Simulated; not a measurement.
# Tm2Ge6, PBE: a self-consistent calculation at fixed positions

Program: an electronic-structure code (development build), plane waves with its own PAW datasets. The cell is disordered. It was generated, and needn't be a real material.

## Input

Lengths are in Å, energies in eV and positions fractional. Keys for the starting density, mixing and convergence are left out.

```yaml
crystal:
  lattice:
    - [6.286681, 0.181638, 1.09726]
    - [-0.84021, 5.304009, -0.487397]
    - [0.036293, -0.559713, 5.487281]
  atoms:
    - { symbol: Tm, position: [0.903091, 0.264221, 0.778631] }
    - { symbol: Tm, position: [0.333156, 0.196061, 0.312808] }
    - { symbol: Ge, position: [0.131386, 0.691318, 0.466908] }
    - { symbol: Ge, position: [0.750309, 0.661758, 0.210715] }
    - { symbol: Ge, position: [0.392202, 0.650971, 0.052386] }
    - { symbol: Ge, position: [0.43069, 0.162991, 0.786831] }
    - { symbol: Ge, position: [0.68847, 0.719942, 0.686853] }
    - { symbol: Ge, position: [0.084412, 0.844742, 0.941] }
kpoints:
  mp_grid: { grid: [3, 4, 4], shift: [0.0, 0.5, 0.0] }
magnetization:
  spin_polarized: false
scf:
  occupations: { method: fermi_dirac }
  lower_state_search: "off"
hamiltonian:
  pseudopotentials: { kind: paw }
  xc: pbe
basis:
  ecutwfc: 420
```

## Result

- Free energy: -51592.9454 eV per cell, -6449.1182 eV per atom (its zero depends on the PAW datasets)
- Energy extrapolated to zero smearing: -51592.5658 eV per cell
- Valence electrons: 130
- k-points at the start of the run: 24
- Spin: not polarised

Electrons near each atom are the smooth valence density's integral over a sphere (radii in Å: Tm 1.40, Ge 1.40). The spheres may overlap, only waves up to 11 Å⁻¹ are summed, and the values aren't ionic charges.

| Atom | Electrons |
|---|---|
| Tm 1 | 20.89 |
| Tm 2 | 20.94 |
| Ge 3 | 12.92 |
| Ge 4 | 12.92 |
| Ge 5 | 13.08 |
| Ge 6 | 12.84 |
| Ge 7 | 12.87 |
| Ge 8 | 13.07 |

Long-wave Fourier components of the smooth valence density, as the integral over the cell of the density times exp(-iG·r), in electrons:

| h k l | d, Å | Re | Im |
|---|---|---|---|
| 1 0 0 | 6.247 | 0.02 | -10.7 |
| 0 0 1 | 5.352 | 7.97 | 10.5 |
| 0 1 0 | 5.260 | -2.20 | 4.75 |
| 1 0 1 | 4.409 | -22.8 | 16.3 |
| 1 -1 0 | 4.265 | 9.24 | -19.2 |
| 0 1 -1 | 4.119 | -10.5 | -1.24 |
| 1 1 0 | 3.820 | -11.0 | -6.13 |
| 1 -1 1 | 3.815 | -14.7 | -12.7 |
| 1 0 -1 | 3.790 | 19.1 | -11.9 |
| 0 1 1 | 3.468 | 13.0 | 12.7 |
| 1 1 -1 | 3.155 | 9.55 | -23.2 |
| 2 0 0 | 3.124 | -7.06 | 21.0 |
| 1 1 1 | 3.065 | 30.0 | 5.40 |
| 1 -1 -1 | 3.000 | 15.6 | 23.7 |

This state isn't known to be the ground state. Spin polarisation was switched off, and a magnetic state may lie much lower.
